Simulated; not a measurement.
# Cl5Fe2, r2SCAN: a self-consistent calculation at fixed positions

Program: an electronic-structure code (development build), plane waves with its own PAW datasets. The cell is a crystal's, with a point defect. It was generated, and needn't be a real material.

## Input

Lengths are in Å, energies in eV and positions fractional. Keys for the starting density, mixing and convergence are left out.

```yaml
crystal:
  lattice:
    - [5.954373, -0.0314, 0.007036]
    - [-3.00438, 5.228868, -0.001195]
    - [0.02487, -3.472872, 5.735218]
  atoms:
    - { symbol: Cl, position: [0.072633, 0.504773, 0.239806] }
    - { symbol: Cl, position: [0.385367, 0.139665, 0.229557] }
    - { symbol: Cl, position: [0.910443, 0.471746, 0.751824] }
    - { symbol: Cl, position: [0.290544, 0.204177, 0.766126] }
    - { symbol: Cl, position: [0.560186, 0.854469, 0.753823] }
    - { symbol: Fe, position: [0.300815, 0.658426, 0.005716] }
    - { symbol: Fe, position: [0.675068, 0.323379, 0.007796] }
kpoints:
  mp_grid: { grid: [4, 4, 3], shift: [0.0, 0.5, 0.5] }
magnetization:
  spin_polarized: false
scf:
  occupations: { method: fermi_dirac }
  lower_state_search: "off"
hamiltonian:
  pseudopotentials: { kind: paw }
  xc: r2scan
basis:
  ecutwfc: 500
```

## Result

- Free energy: -14392.3708 eV per cell, -2056.0530 eV per atom (its zero depends on the PAW datasets)
- Energy extrapolated to zero smearing: -14392.2369 eV per cell
- Valence electrons: 67
- k-points at the start of the run: 24
- Spin: not polarised

Electrons near each atom are the smooth valence density's integral over a sphere (radii in Å: Cl 1.28, Fe 1.40). The spheres may overlap, only waves up to 11 Å⁻¹ are summed, and the values aren't ionic charges.

| Atom | Electrons |
|---|---|
| Cl 1 | 6.25 |
| Cl 2 | 6.19 |
| Cl 3 | 6.19 |
| Cl 4 | 6.18 |
| Cl 5 | 6.19 |
| Fe 6 | 15.39 |
| Fe 7 | 15.48 |

Long-wave Fourier components of the smooth valence density, as its integral over the cell times exp(-iG·r), in electrons:

| h k l | d, Å | Re | Im |
|---|---|---|---|
| 0 0 1 | 5.737 | 30.4 | 4.81 |
| 0 1 -1 | 4.988 | -10.9 | -3.82 |
| 1 -1 0 | 4.970 | -23.6 | -3.20 |
| 1 0 0 | 4.935 | -11.5 | -7.24 |
| 0 1 0 | 4.460 | -15.4 | -6.49 |
| 1 -1 1 | 4.450 | -19.8 | 2.52 |
| 1 0 -1 | 4.412 | -5.30 | 0.22 |
| 0 1 -2 | 3.317 | -9.33 | 2.40 |
| 1 -1 -1 | 3.311 | -11.8 | -3.66 |
| 1 0 1 | 3.305 | -13.4 | -3.15 |
| 1 -2 1 | 3.015 | 14.0 | 0.20 |
| 1 1 -1 | 2.988 | 14.6 | 6.66 |
| 2 -1 0 | 2.977 | 12.4 | -1.31 |
| 0 1 1 | 2.874 | -12.4 | -0.03 |

This state isn't known to be the ground state.
